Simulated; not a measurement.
# Al4Pt6, a composed functional: a self-consistent calculation at fixed positions

Program: an electronic-structure code (development build), plane waves with its own PAW datasets. The cell is a known structure type with other elements put in, at an estimated volume. It was generated, and needn't be a real material.

## Input

Lengths are in Å, energies in eV and positions fractional. Keys for the starting density, mixing and convergence are left out.

```yaml
crystal:
  lattice:
    - [5.341639, 0.0, 0.0]
    - [-2.670819, 4.625998, 0.0]
    - [-2.670819, 1.541999, 4.86076]
  atoms:
    - { symbol: Al, position: [0.352, 0.648, 0.056] }
    - { symbol: Al, position: [0.148, 0.852, 0.444] }
    - { symbol: Al, position: [0.648, 0.352, 0.944] }
    - { symbol: Al, position: [0.852, 0.148, 0.556] }
    - { symbol: Pt, position: [0.556, 0.75, 0.75] }
    - { symbol: Pt, position: [0.25, 0.056, 0.75] }
    - { symbol: Pt, position: [0.944, 0.444, 0.75] }
    - { symbol: Pt, position: [0.444, 0.25, 0.25] }
    - { symbol: Pt, position: [0.75, 0.944, 0.25] }
    - { symbol: Pt, position: [0.056, 0.556, 0.25] }
kpoints:
  mp_grid: { grid: [4, 4, 4], shift: [0.0, 0.0, 0.0] }
magnetization:
  spin_polarized: false
scf:
  occupations: { method: gaussian, width: 0.1101 }
  lower_state_search: "off"
hamiltonian:
  pseudopotentials: { kind: paw }
  xc:
    exchange: { pbe: { weight: 1.0, kappa: 1.219, mu: 0.1047 } }
    correlation: pbe
basis:
  ecutwfc: 420
```

## Result

- Free energy: -76100.5773 eV per cell, -7610.0577 eV per atom (its zero depends on the PAW datasets)
- Energy extrapolated to zero smearing: -76100.5609 eV per cell
- Valence electrons: 120
- k-points at the start of the run: 13
- Spin: not polarised

Electrons near each atom are the smooth valence density's integral over a sphere (radii in Å: Al 1.40, Pt 1.40). The spheres may overlap, only waves up to 11 Å⁻¹ are summed, and the values aren't ionic charges.

| Atom | Electrons |
|---|---|
| Al 1 | 5.47 |
| Al 2 | 5.47 |
| Al 3 | 5.47 |
| Al 4 | 5.47 |
| Pt 5 | 17.82 |
| Pt 6 | 17.82 |
| Pt 7 | 17.82 |
| Pt 8 | 17.82 |
| Pt 9 | 17.82 |
| Pt 10 | 17.82 |

Long-wave Fourier components of the smooth valence density, as its integral over the cell times exp(-iG·r), in electrons:

| h k l | d, Å | Re | Im |
|---|---|---|---|
| 1 0 -1 | 3.906 | -9.55 | 0.00 |
| 1 -1 0 | 3.906 | -9.55 | 0.00 |
| 0 1 1 | 3.906 | -9.55 | 0.00 |
| 0 1 -1 | 2.863 | 4.85 | 0.00 |
| 1 0 1 | 2.863 | 4.85 | 0.00 |
| 1 -1 -2 | 2.863 | 4.85 | 0.00 |
| 1 1 0 | 2.671 | -26.6 | 0.00 |
| 1 -2 -1 | 2.671 | -26.6 | 0.00 |
| 2 -1 -1 | 2.671 | -26.6 | 0.00 |
| 0 0 2 | 2.430 | -51.2 | 0.00 |
| 1 1 1 | 2.341 | 41.4 | 0.00 |
| 1 1 -1 | 2.341 | -41.4 | 0.00 |
| 2 -1 0 | 2.341 | -41.4 | 0.00 |
| 1 -2 0 | 2.341 | 41.4 | 0.00 |

This state isn't known to be the ground state.
